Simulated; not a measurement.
# Ir4Ge4Lu4, PBE: a self-consistent calculation at fixed positions

Program: an electronic-structure code (development build), plane waves with its own PAW datasets. The cell is a known structure type with other elements put in, then strained and with its atoms displaced. It was generated, and needn't be a real material.

## Input

Lengths are in Å, energies in eV and positions fractional. Keys for the starting density, mixing and convergence are left out.

```yaml
crystal:
  lattice:
    - [6.770641, 0.076203, 0.117278]
    - [0.047235, 4.230332, 0.051597]
    - [0.124686, 0.088498, 7.327656]
  atoms:
    - { symbol: Ir, position: [0.166895, 0.240518, 0.570141] }
    - { symbol: Ir, position: [0.310327, 0.683011, 0.066906] }
    - { symbol: Ir, position: [0.693231, 0.192297, 0.943945] }
    - { symbol: Ir, position: [0.809187, 0.740646, 0.425003] }
    - { symbol: Ge, position: [0.787955, 0.294635, 0.599199] }
    - { symbol: Ge, position: [0.704637, 0.727541, 0.093815] }
    - { symbol: Ge, position: [0.326519, 0.177619, 0.886574] }
    - { symbol: Ge, position: [0.220247, 0.754413, 0.383763] }
    - { symbol: Lu, position: [0.494058, 0.236614, 0.29435] }
    - { symbol: Lu, position: [0.995966, 0.766105, 0.844055] }
    - { symbol: Lu, position: [0.045332, 0.19058, 0.171611] }
    - { symbol: Lu, position: [0.475332, 0.795426, 0.666288] }
kpoints:
  mp_grid: { grid: [3, 4, 3], shift: [0.0, 0.0, 0.5] }
magnetization:
  spin_polarized: false
scf:
  occupations: { method: fermi_dirac }
  lower_state_search: "off"
hamiltonian:
  pseudopotentials: { kind: paw }
  xc: pbe
basis:
  ecutwfc: 420
```

## Result

- Free energy: -123857.9654 eV per cell, -10321.4971 eV per atom (its zero depends on the PAW datasets)
- Energy extrapolated to zero smearing: -123857.8492 eV per cell
- Valence electrons: 224
- k-points at the start of the run: 19
- Spin: not polarised

Electrons near each atom are the smooth valence density's integral over a sphere (radii in Å: Ir 1.40, Ge 1.40, Lu 1.40). The spheres may overlap, only waves up to 11 Å⁻¹ are summed, and the values aren't ionic charges.

| Atom | Electrons |
|---|---|
| Ir 1 | 16.12 |
| Ir 2 | 16.36 |
| Ir 3 | 16.34 |
| Ir 4 | 16.12 |
| Ge 5 | 13.42 |
| Ge 6 | 13.61 |
| Ge 7 | 13.56 |
| Ge 8 | 13.49 |
| Lu 9 | 23.08 |
| Lu 10 | 23.12 |
| Lu 11 | 23.15 |
| Lu 12 | 23.14 |

Long-wave Fourier components of the smooth valence density, as its integral over the cell times exp(-iG·r), in electrons:

| h k l | d, Å | Re | Im |
|---|---|---|---|
| 0 0 1 | 7.323 | 7.12 | -4.63 |
| 1 0 0 | 6.766 | -2.59 | -8.34 |
| 1 0 1 | 5.056 | 3.41 | 1.42 |
| 1 0 -1 | 4.888 | 10.8 | -1.46 |
| 0 1 0 | 4.229 | 16.8 | 1.76 |
| 0 1 1 | 3.700 | -16.3 | 4.43 |
| 0 0 2 | 3.661 | -1.87 | -4.25 |
| 0 1 -1 | 3.625 | 26.7 | -4.93 |
| 1 1 0 | 3.622 | -2.70 | -2.30 |
| 1 -1 0 | 3.551 | 2.07 | -6.53 |
| 2 0 0 | 3.383 | 5.73 | 0.11 |
| 1 1 1 | 3.297 | 13.6 | 10.8 |
| 1 0 2 | 3.267 | 8.10 | 15.4 |
| 1 -1 -1 | 3.198 | 4.70 | 12.8 |

This state isn't known to be the ground state.
